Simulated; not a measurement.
# YbS2Rb, PBEsol with spin-orbit coupling: a self-consistent calculation at fixed positions

Program: an electronic-structure code (development build), plane waves with its own PAW datasets. The cell is strained, with displaced atoms. It was generated, and needn't be a real material.

## Input

Lengths are in Å, energies in eV and positions fractional. Keys for the starting density, mixing and convergence are left out.

```yaml
crystal:
  lattice:
    - [2.027125, 3.58698, 0.033992]
    - [-1.9129, 3.521031, -0.00478]
    - [0.035489, -2.337336, 7.802772]
  atoms:
    - { symbol: Yb, position: [0.490097, 0.505953, 0.494836], spin: 1, spin_axis: [0.00436, -0.28695, 0.95794] }
    - { symbol: S, position: [0.251185, 0.198879, 0.70004] }
    - { symbol: S, position: [0.78662, 0.766829, 0.313667] }
    - { symbol: Rb, position: [0.986427, 0.011428, 0.013022] }
kpoints:
  mp_grid: { grid: [5, 5, 3], shift: [0.0, 0.0, 0.0] }
magnetization:
  noncollinear: true
  spin_orbit: true
scf:
  occupations: { method: fermi_dirac }
hamiltonian:
  pseudopotentials: { kind: paw_fr }
  xc: pbesol
basis:
  ecutwfc: 420
```

## Result

- Free energy: -18685.9620 eV per cell, -4671.4905 eV per atom (its zero depends on the PAW datasets)
- Energy extrapolated to zero smearing: -18685.8591 eV per cell
- Valence electrons: 45
- k-points at the start of the run: 75
- Spin: spinor wavefunctions
- Total spin moment of the cell: about (-0.1, 0.0, 0.2) μB

Electrons near each atom are the smooth valence density's integral over a sphere (radii in Å: Yb 1.40, S 1.32, Rb 1.40). The spheres may overlap, only waves up to 11 Å⁻¹ are summed, and the values aren't ionic charges. The spin moments are the program's own, under a smooth weight round each atom that overlaps its neighbours', so an atom can show some of a neighbour's spin and they needn't add up to the total.

| Atom | Electrons | Spin moment (x, y, z), μB |
|---|---|---|
| Yb 1 | 21.95 | -0.05, 0.03, 0.18 |
| S 2 | 5.27 | 0.00, 0.00, 0.02 |
| S 3 | 5.35 | 0.00, 0.00, 0.01 |
| Rb 4 | 7.48 | 0.00, 0.00, 0.00 |

Long-wave Fourier components of the smooth valence density, as the integral over the cell of the density times exp(-iG·r), in electrons:

| h k l | d, Å | Re | Im |
|---|---|---|---|
| 0 0 1 | 7.811 | -18.3 | -1.17 |
| 0 0 2 | 3.906 | 18.1 | 0.83 |
| 1 1 -1 | 3.508 | -12.5 | 0.59 |
| 1 0 0 | 3.465 | -11.9 | -0.75 |
| 1 1 0 | 3.407 | 16.2 | 0.57 |
| 0 1 0 | 3.356 | -11.2 | 0.48 |
| 1 0 -1 | 3.329 | 15.9 | 1.77 |
| 0 1 -1 | 3.274 | 15.7 | -2.08 |
| 1 0 1 | 3.028 | 25.4 | 0.78 |
| 1 1 -2 | 3.027 | 25.6 | 0.47 |
| 0 1 1 | 2.923 | 24.3 | -0.42 |
| 1 1 1 | 2.842 | -8.89 | -1.32 |
| 1 0 -2 | 2.773 | -9.36 | 0.85 |
| 0 1 -2 | 2.768 | -9.63 | 2.36 |

This state isn't known to be the ground state.
